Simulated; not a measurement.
# Sb4Cu2Pr2, r2SCAN: a self-consistent calculation at fixed positions

Program: an electronic-structure code (development build), plane waves with its own PAW datasets. The cell is strained, with displaced atoms. It was generated, and needn't be a real material.

## Input

Lengths are in Å, energies in eV and positions fractional. Keys for the starting density, mixing and convergence are left out.

```yaml
crystal:
  lattice:
    - [4.363329, -0.075651, 0.006502]
    - [-0.075651, 4.318589, 0.002234]
    - [0.01535, 0.005273, 10.257091]
  atoms:
    - { symbol: Sb, position: [0.254182, 0.217559, 0.646583], spin: 0.0 }
    - { symbol: Sb, position: [0.741419, 0.76715, 0.342208], spin: 0.0 }
    - { symbol: Cu, position: [0.729365, 0.248627, 0.006926], spin: 1.0 }
    - { symbol: Cu, position: [0.238104, 0.753587, 0.997456], spin: -1.0 }
    - { symbol: Pr, position: [0.236062, 0.261462, 0.251292], spin: 2.0 }
    - { symbol: Pr, position: [0.746154, 0.742161, 0.754157], spin: -2.0 }
    - { symbol: Sb, position: [0.739028, 0.263674, 0.500912], spin: 0.0 }
    - { symbol: Sb, position: [0.250163, 0.778149, 0.486943], spin: 0.0 }
kpoints:
  mp_grid: { grid: [4, 4, 2], shift: [0.5, 0.0, 0.0] }
magnetization:
  spin_polarized: true
scf:
  occupations: { method: fermi_dirac }
hamiltonian:
  pseudopotentials: { kind: paw }
  xc: r2scan
basis:
  ecutwfc: 500
```

## Result

- Free energy: -53149.8063 eV per cell, -6643.7258 eV per atom (its zero depends on the PAW datasets)
- Energy extrapolated to zero smearing: -53149.6438 eV per cell
- Valence electrons: 124
- k-points at the start of the run: 16
- Spin: collinear
- Total spin moment of the cell: about -0.1 μB

Electrons near each atom are the smooth valence density's integral over a sphere (radii in Å: Sb 1.40, Cu 1.40, Pr 1.40). The spheres may overlap, only waves up to 11 Å⁻¹ are summed, and the values aren't ionic charges. The spin moments are the program's own, from other spheres that don't overlap.

| Atom | Electrons | Spin moment, μB |
|---|---|---|
| Sb 1 | 13.56 | 0.01 |
| Sb 2 | 13.55 | -0.02 |
| Cu 3 | 18.13 | 0.00 |
| Cu 4 | 18.14 | 0.00 |
| Pr 5 | 10.54 | 2.35 |
| Pr 6 | 10.49 | -2.41 |
| Sb 7 | 13.61 | -0.01 |
| Sb 8 | 13.64 | 0.00 |

Long-wave Fourier components of the smooth valence density, as its integral over the cell times exp(-iG·r), in electrons:

| h k l | d, Å | Re | Im |
|---|---|---|---|
| 0 0 1 | 10.257 | -7.39 | -2.18 |
| 0 0 2 | 5.128 | 31.6 | 0.98 |
| 1 0 0 | 4.361 | -2.09 | -0.12 |
| 0 1 0 | 4.317 | 4.06 | 0.01 |
| 1 0 1 | 4.018 | 2.54 | 0.29 |
| 1 0 -1 | 4.009 | -1.86 | 1.30 |
| 0 1 1 | 3.980 | -0.47 | 1.76 |
| 0 1 -1 | 3.977 | -4.35 | 0.18 |
| 0 0 3 | 3.419 | 30.1 | -1.47 |
| 1 0 2 | 3.327 | -16.2 | -1.33 |
| 1 0 -2 | 3.317 | 13.0 | -1.32 |
| 0 1 2 | 3.304 | -20.2 | -2.15 |
| 0 1 -2 | 3.301 | 22.3 | -0.85 |
| 1 -1 0 | 3.123 | -17.7 | -6.08 |

This state isn't known to be the ground state. An open f shell has many self-consistent states, and a run often ends in a higher one.
